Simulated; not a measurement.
# Mg8Eu4, RPBE: a self-consistent calculation at fixed positions

Program: an electronic-structure code (development build), plane waves with its own PAW datasets. The cell is disordered. It was generated, and needn't be a real material.

## Input

Lengths are in Å, energies in eV and positions fractional. Keys for the starting density, mixing and convergence are left out.

```yaml
crystal:
  lattice:
    - [6.826549, 1.520741, -0.573058]
    - [1.188356, 8.001513, -1.269193]
    - [0.041884, 0.018561, 7.136722]
  atoms:
    - { symbol: Mg, position: [0.382304, 0.773113, 0.878118] }
    - { symbol: Mg, position: [0.455956, 0.398617, 0.866511] }
    - { symbol: Mg, position: [0.255034, 0.665044, 0.191118] }
    - { symbol: Mg, position: [0.684328, 0.563237, 0.592019] }
    - { symbol: Mg, position: [0.061255, 0.358587, 0.781944] }
    - { symbol: Mg, position: [0.983332, 0.736884, 0.862327] }
    - { symbol: Eu, position: [0.313083, 0.283603, 0.283639] }
    - { symbol: Eu, position: [0.219122, 0.977949, 0.527395] }
    - { symbol: Eu, position: [0.741511, 0.92209, 0.500197] }
    - { symbol: Eu, position: [0.767648, 0.570603, 0.133277] }
    - { symbol: Mg, position: [0.582858, 0.030185, 0.931072] }
    - { symbol: Mg, position: [0.810815, 0.234372, 0.328237] }
kpoints:
  mp_grid: { grid: [3, 3, 3], shift: [0.0, 0.5, 0.0] }
magnetization:
  spin_polarized: false
scf:
  occupations: { method: fermi_dirac }
  lower_state_search: "off"
hamiltonian:
  pseudopotentials: { kind: paw }
  xc: rpbe
basis:
  ecutwfc: 420
```

## Result

- Free energy: -50491.0975 eV per cell, -4207.5915 eV per atom (its zero depends on the PAW datasets)
- Energy extrapolated to zero smearing: -50489.2764 eV per cell
- Valence electrons: 148
- k-points at the start of the run: 14
- Spin: not polarised

Electrons near each atom are the smooth valence density's integral over a sphere (radii in Å: Mg 1.40, Eu 1.40). The spheres may overlap, only waves up to 11 Å⁻¹ are summed, and the values aren't ionic charges.

| Atom | Electrons |
|---|---|
| Mg 1 | 8.96 |
| Mg 2 | 8.86 |
| Mg 3 | 8.91 |
| Mg 4 | 8.86 |
| Mg 5 | 8.86 |
| Mg 6 | 8.91 |
| Eu 7 | 14.71 |
| Eu 8 | 14.77 |
| Eu 9 | 14.76 |
| Eu 10 | 14.76 |
| Mg 11 | 8.86 |
| Mg 12 | 8.88 |

Long-wave Fourier components of the smooth valence density, as its integral over the cell times exp(-iG·r), in electrons:

| h k l | d, Å | Re | Im |
|---|---|---|---|
| 0 1 0 | 7.553 | -4.45 | 7.25 |
| 0 0 1 | 7.053 | -2.60 | -1.74 |
| 1 0 0 | 6.530 | -8.41 | 2.47 |
| 1 1 0 | 6.154 | -11.3 | -2.51 |
| 0 1 -1 | 5.537 | -13.3 | 1.17 |
| 1 1 -1 | 4.966 | -5.20 | 12.3 |
| 1 0 -1 | 4.844 | -9.26 | -4.90 |
| 0 1 1 | 4.842 | -37.3 | 14.0 |
| 1 0 1 | 4.740 | -6.85 | -3.76 |
| 1 1 1 | 4.365 | 0.27 | 8.51 |
| 1 -1 0 | 4.243 | 5.17 | -7.90 |
| 1 2 0 | 3.940 | 4.27 | 20.9 |
| 0 2 0 | 3.776 | 1.05 | 7.51 |
| 1 -1 1 | 3.738 | -17.3 | -3.38 |

This state isn't known to be the ground state.
